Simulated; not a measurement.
# Zr4N4Br4, r2SCAN: a self-consistent calculation at fixed positions

Program: an electronic-structure code (development build), plane waves with its own PAW datasets. The cell is a slab in vacuum. It was generated, and needn't be a real material.

## Input

Lengths are in Å, energies in eV and positions fractional. Keys for the starting density, mixing and convergence are left out.

```yaml
crystal:
  lattice:
    - [3.534958, 0.0, 0.0]
    - [0.002821, 8.595037, 0.0]
    - [0.0, 0.0, 23.33308846]
  atoms:
    - { symbol: Zr, position: [0.512577, 0.102391, 0.45285648] }
    - { symbol: Zr, position: [0.516329, 0.100045, 0.63571046] }
    - { symbol: Zr, position: [0.002592, 0.907521, 0.36428954] }
    - { symbol: Zr, position: [0.004476, 0.897003, 0.54909514] }
    - { symbol: "N", position: [0.968912, 0.966572, 0.45620925] }
    - { symbol: "N", position: [0.006003, 0.96141, 0.63348754] }
    - { symbol: "N", position: [0.499979, 0.036361, 0.36717847] }
    - { symbol: "N", position: [0.508945, 0.027363, 0.54061127] }
    - { symbol: Br, position: [0.974866, 0.355485, 0.46021226] }
    - { symbol: Br, position: [0.988492, 0.36392, 0.62965343] }
    - { symbol: Br, position: [0.466528, 0.645852, 0.36829168] }
    - { symbol: Br, position: [0.533761, 0.654041, 0.53937991] }
kpoints:
  mp_grid: { grid: [5, 2, 1], shift: [0.0, 0.0, 0.0] }
magnetization:
  spin_polarized: false
scf:
  occupations: { method: cold, width: 0.1273 }
  lower_state_search: "off"
hamiltonian:
  pseudopotentials: { kind: paw }
  xc: r2scan
efield:
  axis: 3
  dipole_correction: true
basis:
  ecutwfc: 500
```

## Result

- Free energy: -29509.2576 eV per cell, -2459.1048 eV per atom (its zero depends on the PAW datasets)
- Energy extrapolated to zero smearing: -29509.2576 eV per cell
- Valence electrons: 96
- k-points at the start of the run: 6
- Spin: not polarised

Electrons near each atom are the smooth valence density's integral over a sphere (radii in Å: Zr 1.40, N 1.02, Br 1.40). The spheres may overlap, only waves up to 11 Å⁻¹ are summed, and the values aren't ionic charges.

| Atom | Electrons |
|---|---|
| Zr 1 | 10.37 |
| Zr 2 | 9.98 |
| Zr 3 | 10.11 |
| Zr 4 | 10.34 |
| N 5 | 5.03 |
| N 6 | 4.95 |
| N 7 | 4.98 |
| N 8 | 5.03 |
| Br 9 | 6.14 |
| Br 10 | 6.09 |
| Br 11 | 6.10 |
| Br 12 | 6.16 |

Long-wave Fourier components of the smooth valence density, as its integral over the cell times exp(-iG·r), in electrons:

| h k l | d, Å | Re | Im |
|---|---|---|---|
| 0 0 1 | 23.333 | -77.3 | -0.04 |
| 0 0 2 | 11.666 | 33.8 | 0.00 |
| 0 1 0 | 8.595 | 37.9 | 0.35 |
| 0 1 1 | 8.065 | -21.9 | -0.59 |
| 0 1 -1 | 8.065 | -38.7 | 0.01 |
| 0 0 3 | 7.778 | 6.14 | 0.10 |
| 0 1 2 | 6.920 | 5.03 | 0.58 |
| 0 1 -2 | 6.920 | 20.4 | -0.27 |
| 0 0 4 | 5.833 | -21.3 | -0.15 |
| 0 1 3 | 5.767 | 0.22 | -0.34 |
| 0 1 -3 | 5.767 | 7.37 | 0.23 |
| 0 1 4 | 4.827 | 7.90 | -0.03 |
| 0 1 -4 | 4.827 | -28.3 | 0.05 |
| 0 0 5 | 4.667 | 11.2 | 0.05 |

This state isn't known to be the ground state.
